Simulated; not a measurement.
# AgZn2Sm, r2SCAN: a self-consistent calculation at fixed positions

Program: an electronic-structure code (development build), plane waves with its own PAW datasets. The cell is a known structure type with other elements put in, then strained and with its atoms displaced. It was generated, and needn't be a real material.

## Input

Lengths are in Å, energies in eV and positions fractional. Keys for the starting density, mixing and convergence are left out.

```yaml
crystal:
  lattice:
    - [-0.007339, 3.624407, 3.625155]
    - [3.625233, -0.004751, 3.622567]
    - [3.629031, 3.625616, -0.008549]
  atoms:
    - { symbol: Ag, position: [0.923616, 0.999475, 0.060431] }
    - { symbol: Zn, position: [0.240862, 0.258937, 0.245956] }
    - { symbol: Zn, position: [0.774398, 0.749282, 0.713089] }
    - { symbol: Sm, position: [0.486597, 0.491322, 0.477888] }
kpoints:
  mp_grid: { grid: [4, 4, 4], shift: [0.5, 0.5, 0.0] }
magnetization:
  spin_polarized: false
scf:
  occupations: { method: fermi_dirac }
  lower_state_search: standard
hamiltonian:
  pseudopotentials: { kind: paw }
  xc: r2scan
basis:
  ecutwfc: 500
```

## Result

- Free energy: -22508.7263 eV per cell, -5627.1816 eV per atom (its zero depends on the PAW datasets)
- Energy extrapolated to zero smearing: -22508.6269 eV per cell
- Valence electrons: 59
- k-points at the start of the run: 32
- Spin: not polarised

Electrons near each atom are the smooth valence density's integral over a sphere (radii in Å: Ag 1.40, Zn 1.40, Sm 1.40). The spheres may overlap, only waves up to 11 Å⁻¹ are summed, and the values aren't ionic charges.

| Atom | Electrons |
|---|---|
| Ag 1 | 17.95 |
| Zn 2 | 11.03 |
| Zn 3 | 11.04 |
| Sm 4 | 13.69 |

Long-wave Fourier components of the smooth valence density, as its integral over the cell times exp(-iG·r), in electrons:

| h k l | d, Å | Re | Im |
|---|---|---|---|
| 0 0 1 | 4.195 | 1.11 | -7.50 |
| 1 0 0 | 4.194 | 4.48 | 6.03 |
| 0 1 0 | 4.189 | 3.51 | -0.55 |
| 1 1 1 | 4.182 | 5.01 | -1.47 |
| 0 1 1 | 3.631 | 4.90 | -5.16 |
| 1 1 0 | 3.628 | 4.22 | 9.40 |
| 1 0 1 | 3.627 | 5.57 | 2.19 |
| 1 0 -1 | 2.570 | 29.3 | 5.38 |
| 1 -1 0 | 2.567 | 32.4 | 4.97 |
| 0 1 -1 | 2.567 | 32.7 | 1.19 |
| 1 1 2 | 2.565 | 32.3 | 2.71 |
| 2 1 1 | 2.563 | 31.3 | 8.78 |
| 1 2 1 | 2.562 | 33.2 | 4.00 |
| 1 -1 -1 | 2.191 | -3.07 | 8.23 |

This state isn't known to be the ground state.
